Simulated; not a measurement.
# Dy2Cl4, PBE +U: a self-consistent calculation at fixed positions

Program: an electronic-structure code (development build), plane waves with its own PAW datasets. The cell is a known structure type with other elements put in, at an estimated volume. It was generated, and needn't be a real material.

## Input

Lengths are in Å, energies in eV and positions fractional. Keys for the starting density, mixing and convergence are left out.

```yaml
crystal:
  lattice:
    - [3.2941343, 3.2941343, 0.0]
    - [-3.2941343, 3.2941343, 0.0]
    - [0.0, 0.0, 6.5882686]
  atoms:
    - { symbol: Dy, position: [0.0, 0.0, 0.0], spin: 4.0 }
    - { symbol: Dy, position: [0.5, 0.5, 0.5], spin: -4.0 }
    - { symbol: Cl, position: [0.5, 0.0, 0.25] }
    - { symbol: Cl, position: [0.0, 0.5, 0.75] }
    - { symbol: Cl, position: [0.5, 0.0, 0.75] }
    - { symbol: Cl, position: [0.0, 0.5, 0.25] }
kpoints:
  mp_grid: { grid: [4, 4, 3], shift: [0.5, 0.5, 0.0] }
magnetization:
  spin_polarized: true
scf:
  occupations: { method: fermi_dirac, width: 0.0115 }
hamiltonian:
  pseudopotentials: { kind: paw }
  xc: pbe
  hubbard:
    projectors: all-electron-ortho-atomic
    sites: [{ species: Dy, l: f, u_eff: 2.35 }]
basis:
  ecutwfc: 420
```

## Result

- Free energy: -25541.0920 eV per cell, -4256.8487 eV per atom (its zero depends on the PAW datasets)
- Energy extrapolated to zero smearing: -25541.0920 eV per cell
- Valence electrons: 68
- k-points at the start of the run: 24 (the crystal's symmetry wasn't imposed)
- Spin: collinear
- Total spin moment of the cell: about 0.0 μB

Electrons near each atom are the smooth valence density's integral over a sphere (radii in Å: Dy 1.40, Cl 1.28). The spheres may overlap, only waves up to 11 Å⁻¹ are summed, and the values aren't ionic charges. The spin moments are the program's own, from other spheres that don't overlap.

| Atom | Electrons | Spin moment, μB |
|---|---|---|
| Dy 1 | 17.95 | 4.00 |
| Dy 2 | 17.95 | -4.00 |
| Cl 3 | 6.31 | 0.00 |
| Cl 4 | 6.31 | 0.00 |
| Cl 5 | 6.31 | 0.00 |
| Cl 6 | 6.31 | 0.00 |

Long-wave Fourier components of the smooth valence density, as the integral over the cell of the density times exp(-iG·r), in electrons:

| h k l | d, Å | Re | Im |
|---|---|---|---|
| 0 1 1 | 3.804 | 29.4 | 0.00 |
| 0 1 -1 | 3.804 | 29.4 | 0.00 |
| 1 0 1 | 3.804 | 29.4 | 0.00 |
| 1 0 -1 | 3.804 | 29.4 | 0.00 |
| 1 -1 0 | 3.294 | 11.1 | 0.00 |
| 0 0 2 | 3.294 | 11.1 | 0.00 |
| 1 1 0 | 3.294 | 11.1 | 0.00 |
| 1 -1 2 | 2.329 | 29.7 | 0.00 |
| 1 -1 -2 | 2.329 | 29.7 | 0.00 |
| 2 0 0 | 2.329 | 29.7 | 0.00 |
| 0 2 0 | 2.329 | 29.7 | 0.00 |
| 1 1 2 | 2.329 | 29.7 | 0.00 |
| 1 1 -2 | 2.329 | 29.7 | 0.00 |
| 0 1 3 | 1.986 | 17.5 | 0.00 |

This state isn't known to be the ground state. An open f shell has many self-consistent states, and a run often ends in a higher one.
